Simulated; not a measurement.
# CrF3, HSE06: a self-consistent calculation at fixed positions

Program: an electronic-structure code (development build), plane waves with its own PAW datasets. The system is an isolated atom, molecule or cluster in a periodic box.

## Input

Lengths are in Å, energies in eV and positions fractional. Keys for the starting density, mixing and convergence are left out.

```yaml
crystal:
  lattice:
    - [10.754128, 0.0, 0.0]
    - [0.0, 8.811054, 0.0]
    - [0.0, 0.0, 10.643284]
  atoms:
    - { symbol: Cr, position: [0.4762789, 0.440364996, 0.45434845], spin: 3 }
    - { symbol: F, position: [0.360733534, 0.559715035, 0.364490378] }
    - { symbol: F, position: [0.429279131, 0.440284965, 0.635509622] }
    - { symbol: F, position: [0.639266466, 0.549810793, 0.446910683] }
kpoints:
  mp_grid: { grid: [1, 1, 1], shift: [0, 0, 0] }
magnetization:
  spin_polarized: true
scf:
  occupations: { method: fermi_dirac }
hamiltonian:
  pseudopotentials: { kind: paw }
  xc: hse06
total_charge: -1
basis:
  ecutwfc: 420
```

## Result

- Free energy: -5804.3943 eV per cell, -1451.0986 eV per atom (its zero depends on the PAW datasets)
- Energy extrapolated to zero smearing: -5804.3943 eV per cell
- Valence electrons: 36
- k-points at the start of the run: 1
- Spin: collinear
- Total spin moment of the cell: about 4.0 μB

Electrons near each atom are the smooth valence density's integral over a sphere (radii in Å: Cr 1.40, F 0.96). The spheres may overlap, only waves up to 11 Å⁻¹ are summed, and the values aren't ionic charges. The spin moments are the program's own, from other spheres that don't overlap.

| Atom | Electrons | Spin moment, μB |
|---|---|---|
| Cr 1 | 13.23 | 2.92 |
| F 2 | 6.73 | 0.01 |
| F 3 | 6.70 | 0.02 |
| F 4 | 6.70 | 0.02 |

Long-wave Fourier components of the smooth valence density, as its integral over the cell times exp(-iG·r), in electrons:

| h k l | d, Å | Re | Im |
|---|---|---|---|
| 1 0 0 | 10.754 | -28.8 | -5.06 |
| 0 0 1 | 10.643 | -28.9 | -6.04 |
| 0 1 0 | 8.811 | -32.2 | -2.40 |
| 1 0 1 | 7.565 | 22.9 | 5.76 |
| 1 0 -1 | 7.565 | 23.9 | -1.36 |
| 1 1 0 | 6.816 | 24.2 | 8.13 |
| 1 -1 0 | 6.816 | 27.2 | 0.66 |
| 0 1 1 | 6.787 | 29.3 | 7.65 |
| 0 1 -1 | 6.787 | 22.6 | -3.20 |
| 1 1 1 | 5.740 | -21.1 | -9.88 |
| 1 1 -1 | 5.740 | -17.6 | -0.36 |
| 1 -1 1 | 5.740 | -20.0 | -0.20 |
| 1 -1 -1 | 5.740 | -25.2 | 3.04 |
| 2 0 0 | 5.377 | 13.0 | 8.75 |

This state isn't known to be the ground state.
